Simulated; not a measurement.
# Te2F2Zn2P2, PBE: a self-consistent calculation at fixed positions

Program: an electronic-structure code (development build), plane waves with its own PAW datasets. The cell is disordered. It was generated, and needn't be a real material.

## Input

Lengths are in Å, energies in eV and positions fractional. Keys for the starting density, mixing and convergence are left out.

```yaml
crystal:
  lattice:
    - [5.410233, -0.910789, 0.01266]
    - [-0.285006, 5.528231, 0.478333]
    - [0.887612, -0.332106, 5.182827]
  atoms:
    - { symbol: Te, position: [0.864462, 0.480649, 0.820263] }
    - { symbol: Te, position: [0.341451, 0.479802, 0.398546] }
    - { symbol: F, position: [0.383514, 0.358323, 0.933056] }
    - { symbol: F, position: [0.338239, 0.027148, 0.215271] }
    - { symbol: Zn, position: [0.106745, 0.021669, 0.751002] }
    - { symbol: Zn, position: [0.771015, 0.217368, 0.341397] }
    - { symbol: P, position: [0.549316, 0.879435, 0.822635] }
    - { symbol: P, position: [0.866459, 0.747547, 0.288082] }
kpoints:
  mp_grid: { grid: [4, 4, 4], shift: [0.5, 0.0, 0.5] }
magnetization:
  spin_polarized: false
scf:
  occupations: { method: fermi_dirac }
  lower_state_search: "off"
hamiltonian:
  pseudopotentials: { kind: paw }
  xc: pbe
basis:
  ecutwfc: 420
```

## Result

- Free energy: -23720.5677 eV per cell, -2965.0710 eV per atom (its zero depends on the PAW datasets)
- Energy extrapolated to zero smearing: -23720.4990 eV per cell
- Valence electrons: 80
- k-points at the start of the run: 32
- Spin: not polarised

Electrons near each atom are the smooth valence density's integral over a sphere (radii in Å: Te 1.40, F 0.96, Zn 1.40, P 1.39). The spheres may overlap, only waves up to 11 Å⁻¹ are summed, and the values aren't ionic charges.

| Atom | Electrons |
|---|---|
| Te 1 | 13.91 |
| Te 2 | 13.84 |
| F 3 | 6.62 |
| F 4 | 6.59 |
| Zn 5 | 10.85 |
| Zn 6 | 10.92 |
| P 7 | 3.87 |
| P 8 | 4.00 |

Long-wave Fourier components of the smooth valence density, as its integral over the cell times exp(-iG·r), in electrons:

| h k l | d, Å | Re | Im |
|---|---|---|---|
| 0 1 0 | 5.418 | -8.70 | -15.1 |
| 1 0 0 | 5.264 | 1.76 | -3.49 |
| 0 0 1 | 5.176 | -2.45 | 1.70 |
| 1 -1 0 | 4.279 | 2.52 | -6.79 |
| 1 0 1 | 4.091 | -0.65 | 15.5 |
| 0 1 1 | 3.848 | -2.39 | -0.20 |
| 0 1 -1 | 3.646 | 5.87 | 2.59 |
| 1 -1 1 | 3.489 | 9.92 | -6.00 |
| 1 1 0 | 3.416 | 5.99 | -3.08 |
| 1 0 -1 | 3.389 | 2.43 | -12.7 |
| 1 -1 -1 | 3.135 | -9.27 | -17.3 |
| 1 1 1 | 3.079 | 2.66 | -12.2 |
| 0 2 0 | 2.709 | 19.4 | 3.41 |
| 1 1 -1 | 2.667 | -22.5 | -1.51 |

This state isn't known to be the ground state.
